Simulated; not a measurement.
# VRh3, a composed functional +U: a self-consistent calculation at fixed positions

Program: an electronic-structure code (development build), plane waves with its own PAW datasets. The cell is a known structure type with other elements put in, at an estimated volume. It was generated, and needn't be a real material.

## Input

Lengths are in Å, energies in eV and positions fractional. Keys for the starting density, mixing and convergence are left out.

```yaml
crystal:
  lattice:
    - [3.783606, 0.0, 0.0]
    - [0.0, 3.783606, 0.0]
    - [0.0, 0.0, 3.783606]
  atoms:
    - { symbol: V, position: [0.0, 0.0, 0.0] }
    - { symbol: Rh, position: [0.0, 0.5, 0.5] }
    - { symbol: Rh, position: [0.5, 0.0, 0.5] }
    - { symbol: Rh, position: [0.5, 0.5, 0.0] }
kpoints:
  mp_grid: { grid: [5, 5, 5], shift: [0.5, 0.5, 0.5] }
magnetization:
  spin_polarized: false
scf:
  occupations: { method: fermi_dirac }
  lower_state_search: "off"
hamiltonian:
  pseudopotentials: { kind: paw }
  xc: { exchange: r2scan, correlation: pbesol }
  hubbard:
    projectors: all-electron-ortho-atomic
    sites: [{ species: V, l: d, u_eff: 4.02 }]
basis:
  ecutwfc: 500
```

## Result

- Free energy: -22187.3168 eV per cell, -5546.8292 eV per atom (its zero depends on the PAW datasets)
- Energy extrapolated to zero smearing: -22187.2792 eV per cell
- Valence electrons: 64
- k-points at the start of the run: 10
- Spin: not polarised

Electrons near each atom are the smooth valence density's integral over a sphere (radii in Å: V 1.40, Rh 1.40). The spheres may overlap, only waves up to 11 Å⁻¹ are summed, and the values aren't ionic charges.

| Atom | Electrons |
|---|---|
| V 1 | 12.31 |
| Rh 2 | 16.57 |
| Rh 3 | 16.57 |
| Rh 4 | 16.57 |

Eigenvalues of the Hubbard occupation matrices (for one spin):

- V 1 3d: 0.21 0.21 0.48 0.48 0.48

Long-wave Fourier components of the smooth valence density, as its integral over the cell times exp(-iG·r), in electrons:

| h k l | d, Å | Re | Im |
|---|---|---|---|
| 0 0 1 | 3.784 | -3.02 | 0.00 |
| 0 1 0 | 3.784 | -3.02 | 0.00 |
| 1 0 0 | 3.784 | -3.02 | 0.00 |
| 0 1 1 | 2.675 | -2.11 | 0.00 |
| 0 1 -1 | 2.675 | -2.11 | 0.00 |
| 1 0 1 | 2.675 | -2.11 | 0.00 |
| 1 0 -1 | 2.675 | -2.11 | 0.00 |
| 1 1 0 | 2.675 | -2.11 | 0.00 |
| 1 -1 0 | 2.675 | -2.11 | 0.00 |
| 1 1 1 | 2.184 | 28.9 | 0.00 |
| 1 1 -1 | 2.184 | 28.9 | 0.00 |
| 1 -1 1 | 2.184 | 28.9 | 0.00 |
| 1 -1 -1 | 2.184 | 28.9 | 0.00 |
| 0 0 2 | 1.892 | 23.4 | 0.00 |

This state isn't known to be the ground state.
